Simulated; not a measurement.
# Cl6Br2SbI3, a composed functional: a self-consistent calculation at fixed positions

Program: an electronic-structure code (development build), plane waves with its own PAW datasets. The cell is strained, with displaced atoms. It was generated, and needn't be a real material.

## Input

Lengths are in Å, energies in eV and positions fractional. Keys for the starting density, mixing and convergence are left out.

```yaml
crystal:
  lattice:
    - [7.324296, 0.032683, -0.027674]
    - [1.175977, 7.322535, -0.030543]
    - [0.942318, 0.108287, 7.812141]
  atoms:
    - { symbol: Cl, position: [0.719013, 0.694328, 0.470462] }
    - { symbol: Cl, position: [0.232902, 0.332813, 0.58344] }
    - { symbol: Cl, position: [0.804054, 0.244743, 0.479066] }
    - { symbol: Cl, position: [0.1405, 0.755733, 0.500995] }
    - { symbol: Br, position: [0.523275, 0.311638, 0.892928] }
    - { symbol: Br, position: [0.457111, 0.731607, 0.1219] }
    - { symbol: Sb, position: [0.974448, 0.515852, 0.495206] }
    - { symbol: I, position: [0.673409, 0.227549, 0.200344] }
    - { symbol: I, position: [0.385877, 0.767655, 0.842566] }
    - { symbol: I, position: [0.030563, 0.026788, 0.022239] }
    - { symbol: Cl, position: [0.102982, 0.467796, 0.168656] }
    - { symbol: Cl, position: [0.915559, 0.539725, 0.822333] }
kpoints:
  mp_grid: { grid: [3, 3, 3], shift: [0.0, 0.5, 0.0] }
magnetization:
  spin_polarized: false
scf:
  occupations: { method: gaussian, width: 0.0207 }
  lower_state_search: "off"
hamiltonian:
  pseudopotentials: { kind: paw }
  xc: { exchange: slater, correlation: lyp }
basis:
  ecutwfc: 420
```

## Result

- Free energy: -39619.2133 eV per cell, -3301.6011 eV per atom (its zero depends on the PAW datasets)
- Energy extrapolated to zero smearing: -39619.2133 eV per cell
- Valence electrons: 122
- k-points at the start of the run: 14
- Spin: not polarised

Electrons near each atom are the smooth valence density's integral over a sphere (radii in Å: Cl 1.28, Br 1.40, Sb 1.40, I 1.40). The spheres may overlap, only waves up to 11 Å⁻¹ are summed, and the values aren't ionic charges.

| Atom | Electrons |
|---|---|
| Cl 1 | 6.29 |
| Cl 2 | 6.16 |
| Cl 3 | 6.13 |
| Cl 4 | 6.18 |
| Br 5 | 5.88 |
| Br 6 | 6.10 |
| Sb 7 | 13.37 |
| I 8 | 14.87 |
| I 9 | 15.01 |
| I 10 | 14.89 |
| Cl 11 | 6.03 |
| Cl 12 | 6.07 |

Long-wave Fourier components of the smooth valence density, as its integral over the cell times exp(-iG·r), in electrons:

| h k l | d, Å | Re | Im |
|---|---|---|---|
| 0 0 1 | 7.816 | 6.17 | -3.31 |
| 0 1 0 | 7.317 | -14.2 | -0.10 |
| 1 0 0 | 7.180 | 13.9 | 2.22 |
| 1 0 1 | 5.613 | 2.15 | -12.1 |
| 1 1 0 | 5.594 | 14.5 | -7.35 |
| 0 1 1 | 5.368 | 6.06 | -5.32 |
| 0 1 -1 | 5.316 | 41.8 | 2.93 |
| 1 0 -1 | 5.013 | -29.9 | -3.90 |
| 1 1 1 | 4.770 | 41.1 | -15.7 |
| 1 -1 0 | 4.757 | -26.1 | 2.17 |
| 1 1 -1 | 4.356 | 17.0 | -0.28 |
| 1 -1 1 | 4.193 | 10.8 | 10.2 |
| 1 -1 -1 | 3.945 | 12.0 | 1.20 |
| 0 0 2 | 3.908 | 18.7 | -0.19 |

This state isn't known to be the ground state.
